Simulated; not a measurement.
# Li4Sb6Lu6, a composed functional: a self-consistent calculation at fixed positions

Program: an electronic-structure code (development build), plane waves with its own PAW datasets. The cell is a known structure type with other elements put in, at an estimated volume. It was generated, and needn't be a real material.

## Input

Lengths are in Å, energies in eV and positions fractional. Keys for the starting density, mixing and convergence are left out.

```yaml
crystal:
  lattice:
    - [4.164401, 0.0, 0.0]
    - [2.082201, -5.509233, 0.0]
    - [0.0, 0.0, -14.780942]
  atoms:
    - { symbol: Li, position: [0.711, 0.578, 0.92] }
    - { symbol: Li, position: [0.289, 0.422, 0.42] }
    - { symbol: Li, position: [0.289, 0.422, 0.08] }
    - { symbol: Li, position: [0.711, 0.578, 0.58] }
    - { symbol: Sb, position: [0.127, 0.746, 0.956] }
    - { symbol: Sb, position: [0.873, 0.254, 0.456] }
    - { symbol: Sb, position: [0.873, 0.254, 0.044] }
    - { symbol: Sb, position: [0.127, 0.746, 0.544] }
    - { symbol: Lu, position: [0.428, 0.144, 0.895] }
    - { symbol: Lu, position: [0.572, 0.856, 0.395] }
    - { symbol: Lu, position: [0.572, 0.856, 0.105] }
    - { symbol: Lu, position: [0.428, 0.144, 0.605] }
    - { symbol: Lu, position: [0.138, 0.724, 0.75] }
    - { symbol: Lu, position: [0.862, 0.276, 0.25] }
    - { symbol: Sb, position: [0.836, 0.328, 0.75] }
    - { symbol: Sb, position: [0.164, 0.672, 0.25] }
kpoints:
  mp_grid: { grid: [5, 3, 2], shift: [0.5, 0.5, 0.5] }
magnetization:
  spin_polarized: false
scf:
  occupations: { method: cold, width: 0.0135 }
  lower_state_search: "off"
hamiltonian:
  pseudopotentials: { kind: paw }
  xc: { exchange: slater, correlation: none }
basis:
  ecutwfc: 420
```

## Result

- Free energy: -123781.1977 eV per cell, -7736.3249 eV per atom (its zero depends on the PAW datasets)
- Energy extrapolated to zero smearing: -123781.1975 eV per cell
- Valence electrons: 252
- k-points at the start of the run: 8
- Spin: not polarised

Electrons near each atom are the smooth valence density's integral over a sphere (radii in Å: Li 1.40, Sb 1.40, Lu 1.40). The spheres may overlap, only waves up to 11 Å⁻¹ are summed, and the values aren't ionic charges.

| Atom | Electrons |
|---|---|
| Li 1 | 3.44 |
| Li 2 | 3.44 |
| Li 3 | 3.44 |
| Li 4 | 3.44 |
| Sb 5 | 13.42 |
| Sb 6 | 13.42 |
| Sb 7 | 13.42 |
| Sb 8 | 13.42 |
| Lu 9 | 22.87 |
| Lu 10 | 22.87 |
| Lu 11 | 22.87 |
| Lu 12 | 22.87 |
| Lu 13 | 22.83 |
| Lu 14 | 22.83 |
| Sb 15 | 13.28 |
| Sb 16 | 13.28 |

Long-wave Fourier components of the smooth valence density, as its integral over the cell times exp(-iG·r), in electrons:

| h k l | d, Å | Re | Im |
|---|---|---|---|
| 0 0 2 | 7.391 | 1.47 | 0.00 |
| 0 1 0 | 5.509 | 25.0 | 0.00 |
| 0 1 1 | 5.162 | 5.00 | 0.00 |
| 0 1 -1 | 5.162 | -5.00 | 0.00 |
| 0 1 2 | 4.417 | 24.6 | 0.00 |
| 0 1 -2 | 4.417 | 24.6 | 0.00 |
| 1 0 0 | 3.896 | -6.26 | 0.00 |
| 1 1 0 | 3.896 | -6.25 | 0.00 |
| 1 0 1 | 3.767 | 36.1 | 0.00 |
| 1 0 -1 | 3.767 | -36.1 | 0.00 |
| 1 1 1 | 3.767 | -36.1 | 0.00 |
| 1 1 -1 | 3.767 | 36.1 | 0.00 |
| 0 0 4 | 3.695 | 7.23 | 0.00 |
| 0 1 3 | 3.673 | 39.7 | 0.00 |

This state isn't known to be the ground state.
